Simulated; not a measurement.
# Rb2Cl6Ti2, PBE: a self-consistent calculation at fixed positions

Program: an electronic-structure code (development build), plane waves with its own PAW datasets. The cell is a known structure type with other elements put in, then strained and with its atoms displaced. It was generated, and needn't be a real material.

## Input

Lengths are in Å, energies in eV and positions fractional. Keys for the starting density, mixing and convergence are left out.

```yaml
crystal:
  lattice:
    - [7.055454, -0.001472, -0.004569]
    - [-3.529002, 6.112515, 0.002185]
    - [-0.003878, -9.8e-05, 6.006598]
  atoms:
    - { symbol: Rb, position: [0.343187, 0.683212, 0.713395] }
    - { symbol: Rb, position: [0.678698, 0.338647, 0.220642] }
    - { symbol: Cl, position: [0.158934, 0.333724, 0.240034] }
    - { symbol: Cl, position: [0.865641, 0.168742, 0.733176] }
    - { symbol: Cl, position: [0.637337, 0.831546, 0.219866] }
    - { symbol: Cl, position: [0.822849, 0.65073, 0.764219] }
    - { symbol: Cl, position: [0.145315, 0.810831, 0.241216] }
    - { symbol: Cl, position: [0.328168, 0.158473, 0.718674] }
    - { symbol: Ti, position: [0.034949, 0.003792, 0.018454] }
    - { symbol: Ti, position: [0.975725, 0.958948, 0.519781] }
kpoints:
  mp_grid: { grid: [3, 3, 3], shift: [0.0, 0.0, 0.5] }
magnetization:
  spin_polarized: false
scf:
  occupations: { method: fermi_dirac, width: 0.0149 }
  lower_state_search: "off"
hamiltonian:
  pseudopotentials: { kind: paw }
  xc: pbe
basis:
  ecutwfc: 420
```

## Result

- Free energy: -18026.2431 eV per cell, -1802.6243 eV per atom (its zero depends on the PAW datasets)
- Energy extrapolated to zero smearing: -18026.2386 eV per cell
- Valence electrons: 84
- k-points at the start of the run: 14
- Spin: not polarised

Electrons near each atom are the smooth valence density's integral over a sphere (radii in Å: Rb 1.40, Cl 1.28, Ti 1.40). The spheres may overlap, only waves up to 11 Å⁻¹ are summed, and the values aren't ionic charges.

| Atom | Electrons |
|---|---|
| Rb 1 | 7.44 |
| Rb 2 | 7.44 |
| Cl 3 | 6.25 |
| Cl 4 | 6.28 |
| Cl 5 | 6.21 |
| Cl 6 | 6.27 |
| Cl 7 | 6.31 |
| Cl 8 | 6.26 |
| Ti 9 | 10.89 |
| Ti 10 | 10.90 |

Long-wave Fourier components of the smooth valence density, as its integral over the cell times exp(-iG·r), in electrons:

| h k l | d, Å | Re | Im |
|---|---|---|---|
| 0 1 0 | 6.112 | 18.5 | 3.05 |
| 1 -1 0 | 6.112 | 18.3 | -2.10 |
| 1 0 0 | 6.109 | 20.1 | -0.84 |
| 0 0 1 | 6.007 | 0.26 | -0.05 |
| 1 -1 -1 | 4.286 | 1.17 | -3.70 |
| 1 0 -1 | 4.286 | -1.01 | -0.20 |
| 0 1 -1 | 4.284 | 0.95 | -3.36 |
| 0 1 1 | 4.284 | -1.73 | -0.95 |
| 1 -1 1 | 4.282 | -0.61 | -0.17 |
| 1 0 1 | 4.281 | 1.40 | -0.02 |
| 1 -2 0 | 3.529 | 17.1 | -1.56 |
| 1 1 0 | 3.528 | 16.6 | -1.94 |
| 2 -1 0 | 3.528 | 17.6 | -3.60 |
| 0 2 0 | 3.056 | -1.53 | 2.93 |

This state isn't known to be the ground state.
